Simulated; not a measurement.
# La2Ni2F6, a composed functional: a self-consistent calculation at fixed positions

Program: an electronic-structure code (development build), plane waves with its own PAW datasets. The cell is a slab in vacuum. It was generated, and needn't be a real material.

## Input

Lengths are in Å, energies in eV and positions fractional. Keys for the starting density, mixing and convergence are left out.

```yaml
crystal:
  lattice:
    - [5.46708, 0.0, 0.0]
    - [2.846469, 4.928614, 0.0]
    - [0.0, 0.0, 20.65072754]
  atoms:
    - { symbol: La, position: [0.352066, 0.396139, 0.47339191] }
    - { symbol: La, position: [0.036102, 0.04333, 0.57118361] }
    - { symbol: Ni, position: [0.036139, 0.009915, 0.41160777] }
    - { symbol: Ni, position: [0.651332, 0.727996, 0.52668368] }
    - { symbol: F, position: [0.470489, 0.081265, 0.55921225] }
    - { symbol: F, position: [0.974786, 0.544141, 0.58839223] }
    - { symbol: F, position: [0.909874, 0.830783, 0.4589658] }
    - { symbol: F, position: [0.845849, 0.372937, 0.46438944] }
    - { symbol: F, position: [0.416245, 0.839202, 0.45137536] }
    - { symbol: F, position: [0.423594, 0.617483, 0.57912201] }
kpoints:
  mp_grid: { grid: [4, 4, 1], shift: [0.0, 0.0, 0.0] }
magnetization:
  spin_polarized: false
scf:
  occupations: { method: methfessel_paxton, width: 0.0873 }
  lower_state_search: "off"
hamiltonian:
  pseudopotentials: { kind: paw }
  xc:
    exchange: { pbe: { weight: 1.0, kappa: 0.726, mu: 0.1327 } }
    correlation: pbe
efield:
  axis: 3
  dipole_correction: true
  amplitude: -0.031
basis:
  ecutwfc: 420
```

## Result

- Free energy: -28725.5305 eV per cell, -2872.5531 eV per atom (its zero depends on the PAW datasets)
- Energy extrapolated to zero smearing: -28725.5278 eV per cell
- Valence electrons: 100
- k-points at the start of the run: 10
- Spin: not polarised

Electrons near each atom are the smooth valence density's integral over a sphere (radii in Å: La 1.40, Ni 1.38, F 0.96). The spheres may overlap, only waves up to 11 Å⁻¹ are summed, and the values aren't ionic charges.

| Atom | Electrons |
|---|---|
| La 1 | 8.13 |
| La 2 | 8.18 |
| Ni 3 | 17.88 |
| Ni 4 | 18.21 |
| F 5 | 6.74 |
| F 6 | 6.66 |
| F 7 | 6.73 |
| F 8 | 6.67 |
| F 9 | 6.71 |
| F 10 | 6.71 |

Long-wave Fourier components of the smooth valence density, as its integral over the cell times exp(-iG·r), in electrons:

| h k l | d, Å | Re | Im |
|---|---|---|---|
| 0 0 1 | 20.651 | -91.7 | 0.46 |
| 0 0 2 | 10.325 | 69.4 | -0.76 |
| 0 0 3 | 6.884 | -39.8 | 0.86 |
| 0 0 4 | 5.163 | 10.6 | -0.77 |
| 0 1 0 | 4.929 | 11.5 | 18.2 |
| 1 1 0 | 4.827 | 4.15 | -17.0 |
| 0 1 1 | 4.794 | -12.4 | -26.9 |
| 0 1 -1 | 4.794 | -6.69 | -8.00 |
| 1 0 0 | 4.734 | 6.69 | 4.73 |
| 1 1 1 | 4.700 | -2.06 | 5.56 |
| 1 1 -1 | 4.700 | -1.86 | 25.9 |
| 1 0 1 | 4.614 | -5.83 | -13.9 |
| 1 0 -1 | 4.614 | -2.21 | 2.79 |
| 0 1 2 | 4.448 | 9.28 | 30.7 |

This state isn't known to be the ground state.
